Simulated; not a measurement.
# Ti2Zn2O8, r2SCAN: a self-consistent calculation at fixed positions

Program: an electronic-structure code (development build), plane waves with its own PAW datasets. The cell is a known structure type with other elements put in, at an estimated volume. It was generated, and needn't be a real material.

## Input

Lengths are in Å, energies in eV and positions fractional. Keys for the starting density, mixing and convergence are left out.

```yaml
crystal:
  lattice:
    - [4.639804, 0.0, 0.0]
    - [0.0, 5.666921, 0.0]
    - [-0.026251, 0.0, 4.835282]
  atoms:
    - { symbol: Ti, position: [0.0, 0.8119, 0.25] }
    - { symbol: Ti, position: [0.0, 0.1881, 0.75] }
    - { symbol: Zn, position: [0.5, 0.69182, 0.75] }
    - { symbol: Zn, position: [0.5, 0.30818, 0.25] }
    - { symbol: O, position: [0.2538, 0.6236, 0.4014] }
    - { symbol: O, position: [0.7462, 0.6236, 0.0986] }
    - { symbol: O, position: [0.7462, 0.3764, 0.5986] }
    - { symbol: O, position: [0.2538, 0.3764, 0.9014] }
    - { symbol: O, position: [0.7835, 0.895, 0.5603] }
    - { symbol: O, position: [0.2165, 0.895, 0.9397] }
    - { symbol: O, position: [0.2165, 0.105, 0.4397] }
    - { symbol: O, position: [0.7835, 0.105, 0.0603] }
kpoints:
  mp_grid: { grid: [4, 3, 4], shift: [0.0, 0.5, 0.5] }
magnetization:
  spin_polarized: false
scf:
  occupations: { method: fermi_dirac }
  lower_state_search: "off"
hamiltonian:
  pseudopotentials: { kind: paw }
  xc: r2scan
total_charge: -2
basis:
  ecutwfc: 500
```

## Result

- Free energy: -16195.0549 eV per cell, -1349.5879 eV per atom (its zero depends on the PAW datasets)
- Energy extrapolated to zero smearing: -16194.9043 eV per cell
- Valence electrons: 98
- k-points at the start of the run: 16
- Spin: not polarised

Electrons near each atom are the smooth valence density's integral over a sphere (radii in Å: Ti 1.40, Zn 1.40, O 0.95). The spheres may overlap, only waves up to 11 Å⁻¹ are summed, and the values aren't ionic charges.

| Atom | Electrons |
|---|---|
| Ti 1 | 13.01 |
| Ti 2 | 13.01 |
| Zn 3 | 11.70 |
| Zn 4 | 11.70 |
| O 5 | 5.78 |
| O 6 | 5.78 |
| O 7 | 5.78 |
| O 8 | 5.78 |
| O 9 | 5.78 |
| O 10 | 5.78 |
| O 11 | 5.78 |
| O 12 | 5.78 |

Long-wave Fourier components of the smooth valence density, as its integral over the cell times exp(-iG·r), in electrons:

| h k l | d, Å | Re | Im |
|---|---|---|---|
| 0 1 0 | 5.667 | 1.80 | 0.00 |
| 1 0 0 | 4.640 | 2.62 | 0.00 |
| 0 1 1 | 3.678 | 1.76 | 0.00 |
| 0 1 -1 | 3.678 | -1.76 | 0.00 |
| 1 1 0 | 3.590 | 16.2 | 0.00 |
| 1 -1 0 | 3.590 | 16.2 | 0.00 |
| 1 1 -1 | 2.888 | -27.5 | 0.00 |
| 1 -1 -1 | 2.888 | 27.5 | 0.00 |
| 1 1 1 | 2.877 | 26.9 | 0.00 |
| 1 -1 1 | 2.877 | -26.9 | 0.00 |
| 0 2 0 | 2.833 | -17.4 | 0.00 |
| 0 2 1 | 2.445 | 4.02 | 0.00 |
| 0 2 -1 | 2.445 | -4.02 | 0.00 |
| 1 2 0 | 2.418 | 3.28 | 0.00 |

This state isn't known to be the ground state.
